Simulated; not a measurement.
# SbSn, a composed functional: a self-consistent calculation at fixed positions

Program: an electronic-structure code (development build), plane waves with its own PAW datasets. The cell is a known structure type with other elements put in, then strained and with its atoms displaced. It was generated, and needn't be a real material.

## Input

Lengths are in Å, energies in eV and positions fractional. Keys for the starting density, mixing and convergence are left out.

```yaml
crystal:
  lattice:
    - [0.034196, 2.903901, 2.896401]
    - [2.877935, 0.030979, 2.899619]
    - [2.913068, 2.942251, -0.004154]
  atoms:
    - { symbol: Sb, position: [0.268896, 0.26317, 0.203858] }
    - { symbol: Sn, position: [0.903924, 0.064582, 0.96913] }
kpoints:
  mp_grid: { grid: [5, 5, 5], shift: [0.5, 0.5, 0.5] }
magnetization:
  spin_polarized: false
scf:
  occupations: { method: fermi_dirac }
  lower_state_search: "off"
hamiltonian:
  pseudopotentials: { kind: paw }
  xc: { exchange: r2scan, correlation: pbesol }
basis:
  ecutwfc: 500
```

## Result

- Free energy: -12550.8216 eV per cell, -6275.4108 eV per atom (its zero depends on the PAW datasets)
- Energy extrapolated to zero smearing: -12550.8010 eV per cell
- Valence electrons: 29
- k-points at the start of the run: 63
- Spin: not polarised

Electrons near each atom are the smooth valence density's integral over a sphere (radii in Å: Sb 1.40, Sn 1.40). The spheres may overlap, only waves up to 11 Å⁻¹ are summed, and the values aren't ionic charges.

| Atom | Electrons |
|---|---|
| Sb 1 | 13.88 |
| Sn 2 | 13.02 |

Long-wave Fourier components of the smooth valence density, as its integral over the cell times exp(-iG·r), in electrons:

| h k l | d, Å | Re | Im |
|---|---|---|---|
| 0 0 1 | 3.373 | 11.6 | -7.64 |
| 1 1 1 | 3.367 | 7.42 | 13.2 |
| 0 1 0 | 3.319 | 7.34 | -13.1 |
| 1 0 0 | 3.314 | 6.09 | -4.52 |
| 1 0 1 | 2.907 | -3.01 | 4.23 |
| 1 1 0 | 2.900 | -0.71 | 3.32 |
| 0 1 1 | 2.878 | -0.72 | -3.43 |
| 1 1 2 | 2.070 | 10.2 | 5.26 |
| 0 1 -1 | 2.056 | 10.1 | -5.25 |
| 2 1 1 | 2.050 | 8.93 | 4.33 |
| 1 0 -1 | 2.043 | 10.4 | -0.25 |
| 1 2 1 | 2.042 | 11.3 | -0.04 |
| 1 -1 0 | 2.021 | 8.71 | 4.25 |
| 1 0 2 | 1.764 | 0.16 | 8.01 |

This state isn't known to be the ground state.
